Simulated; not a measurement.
# Ba2Ag2Bi2, r2SCAN: a self-consistent calculation at fixed positions

Program: an electronic-structure code (development build), plane waves with its own PAW datasets. The cell matches entry 2200912 of the Crystallography Open Database, at 0.982 times its volume per atom.

## Input

Lengths are in Å, energies in eV and positions fractional. Keys for the starting density, mixing and convergence are left out.

```yaml
crystal:
  lattice:
    - [4.91167399, 0.0, 0.0]
    - [-2.45583699, 4.25363708, 0.0]
    - [0.0, 0.0, 9.06855438]
  atoms:
    - { symbol: Ba, position: [0.0, 0.0, 0.0] }
    - { symbol: Ba, position: [0.0, 0.0, 0.5] }
    - { symbol: Ag, position: [0.3333, 0.6667, 0.25] }
    - { symbol: Ag, position: [0.6666, 0.3333, 0.75] }
    - { symbol: Bi, position: [0.3333, 0.6667, 0.75] }
    - { symbol: Bi, position: [0.6666, 0.3333, 0.25] }
kpoints:
  mp_grid: { grid: [4, 4, 2], shift: [0.0, 0.0, 0.0] }
magnetization:
  spin_polarized: false
scf:
  occupations: { method: gaussian, width: 0.1802 }
  lower_state_search: "off"
hamiltonian:
  pseudopotentials: { kind: paw }
  xc: r2scan
basis:
  ecutwfc: 500
```

## Result

- Free energy: -51963.5028 eV per cell, -8660.5838 eV per atom (its zero depends on the PAW datasets)
- Energy extrapolated to zero smearing: -51963.4957 eV per cell
- Valence electrons: 88
- k-points at the start of the run: 14
- Spin: not polarised

Electrons near each atom are the smooth valence density's integral over a sphere (radii in Å: Ba 1.40, Ag 1.40, Bi 1.40). The spheres may overlap, only waves up to 11 Å⁻¹ are summed, and the values aren't ionic charges.

| Atom | Electrons |
|---|---|
| Ba 1 | 7.35 |
| Ba 2 | 7.35 |
| Ag 3 | 18.09 |
| Ag 4 | 18.09 |
| Bi 5 | 13.03 |
| Bi 6 | 13.03 |

Long-wave Fourier components of the smooth valence density, as its integral over the cell times exp(-iG·r), in electrons:

| h k l | d, Å | Re | Im |
|---|---|---|---|
| 0 0 2 | 4.534 | -41.9 | 0.00 |
| 0 1 0 | 4.254 | -15.1 | 0.00 |
| 1 0 0 | 4.254 | -15.1 | -0.01 |
| 1 -1 0 | 4.254 | -15.1 | -0.01 |
| 0 1 1 | 3.851 | 8.05 | 0.00 |
| 0 1 -1 | 3.851 | -8.05 | 0.00 |
| 1 0 1 | 3.851 | -8.04 | 0.00 |
| 1 0 -1 | 3.851 | 8.04 | 0.00 |
| 1 -1 1 | 3.851 | 8.04 | 0.00 |
| 1 -1 -1 | 3.851 | -8.04 | 0.00 |
| 0 1 2 | 3.102 | 28.4 | 0.00 |
| 0 1 -2 | 3.102 | 28.4 | 0.00 |
| 1 0 2 | 3.102 | 28.4 | 0.01 |
| 1 0 -2 | 3.102 | 28.4 | 0.01 |

This state isn't known to be the ground state.
